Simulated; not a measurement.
# Pr4Ge4Ni4, PBE: a self-consistent calculation at fixed positions

Program: an electronic-structure code (development build), plane waves with its own PAW datasets. The cell is a known structure type with other elements put in, then strained and with its atoms displaced. It was generated, and needn't be a real material.

## Input

Lengths are in Å, energies in eV and positions fractional. Keys for the starting density, mixing and convergence are left out.

```yaml
crystal:
  lattice:
    - [6.321389, 0.004206, -0.034063]
    - [0.004206, 6.31964, -0.024262]
    - [-0.034063, -0.024262, 6.322196]
  atoms:
    - { symbol: Pr, position: [0.130765, 0.10213, 0.158411] }
    - { symbol: Pr, position: [0.400639, 0.838098, 0.609265] }
    - { symbol: Pr, position: [0.626876, 0.387863, 0.843114] }
    - { symbol: Pr, position: [0.86397, 0.639719, 0.378219] }
    - { symbol: Ge, position: [0.816556, 0.848007, 0.83046] }
    - { symbol: Ge, position: [0.712907, 0.159711, 0.328459] }
    - { symbol: Ge, position: [0.369484, 0.66523, 0.125056] }
    - { symbol: Ge, position: [0.160999, 0.326485, 0.668465] }
    - { symbol: Ni, position: [0.409398, 0.411147, 0.461959] }
    - { symbol: Ni, position: [0.081737, 0.520848, 0.906572] }
    - { symbol: Ni, position: [0.924571, 0.056999, 0.626203] }
    - { symbol: Ni, position: [0.567477, 0.901302, 0.093997] }
kpoints:
  mp_grid: { grid: [3, 3, 3], shift: [0.5, 0.0, 0.0] }
magnetization:
  spin_polarized: false
scf:
  occupations: { method: fermi_dirac }
  lower_state_search: "off"
hamiltonian:
  pseudopotentials: { kind: paw }
  xc: pbe
basis:
  ecutwfc: 420
```

## Result

- Free energy: -68279.3202 eV per cell, -5689.9434 eV per atom (its zero depends on the PAW datasets)
- Energy extrapolated to zero smearing: -68278.3973 eV per cell
- Valence electrons: 180
- k-points at the start of the run: 14
- Spin: not polarised

Electrons near each atom are the smooth valence density's integral over a sphere (radii in Å: Pr 1.40, Ge 1.40, Ni 1.38). The spheres may overlap, only waves up to 11 Å⁻¹ are summed, and the values aren't ionic charges.

| Atom | Electrons |
|---|---|
| Pr 1 | 10.40 |
| Pr 2 | 10.38 |
| Pr 3 | 10.43 |
| Pr 4 | 10.38 |
| Ge 5 | 13.49 |
| Ge 6 | 13.04 |
| Ge 7 | 13.48 |
| Ge 8 | 13.70 |
| Ni 9 | 17.79 |
| Ni 10 | 17.89 |
| Ni 11 | 18.14 |
| Ni 12 | 18.14 |

Long-wave Fourier components of the smooth valence density, as its integral over the cell times exp(-iG·r), in electrons:

| h k l | d, Å | Re | Im |
|---|---|---|---|
| 0 0 1 | 6.322 | -1.44 | 9.32 |
| 1 0 0 | 6.321 | -1.40 | 2.82 |
| 0 1 0 | 6.319 | -0.45 | 0.42 |
| 1 0 -1 | 4.494 | -2.58 | -28.2 |
| 0 1 -1 | 4.487 | -5.70 | 33.3 |
| 1 1 0 | 4.472 | -2.20 | 19.7 |
| 1 -1 0 | 4.466 | 9.36 | 43.5 |
| 0 1 1 | 4.452 | 4.92 | 19.6 |
| 1 0 1 | 4.446 | -0.01 | 28.0 |
| 1 1 -1 | 3.674 | -15.3 | -1.32 |
| 1 -1 -1 | 3.651 | -20.8 | -7.05 |
| 1 -1 1 | 3.644 | -30.6 | 22.8 |
| 1 1 1 | 3.629 | -30.5 | -15.7 |
| 0 0 2 | 3.161 | 3.52 | -9.25 |

This state isn't known to be the ground state.
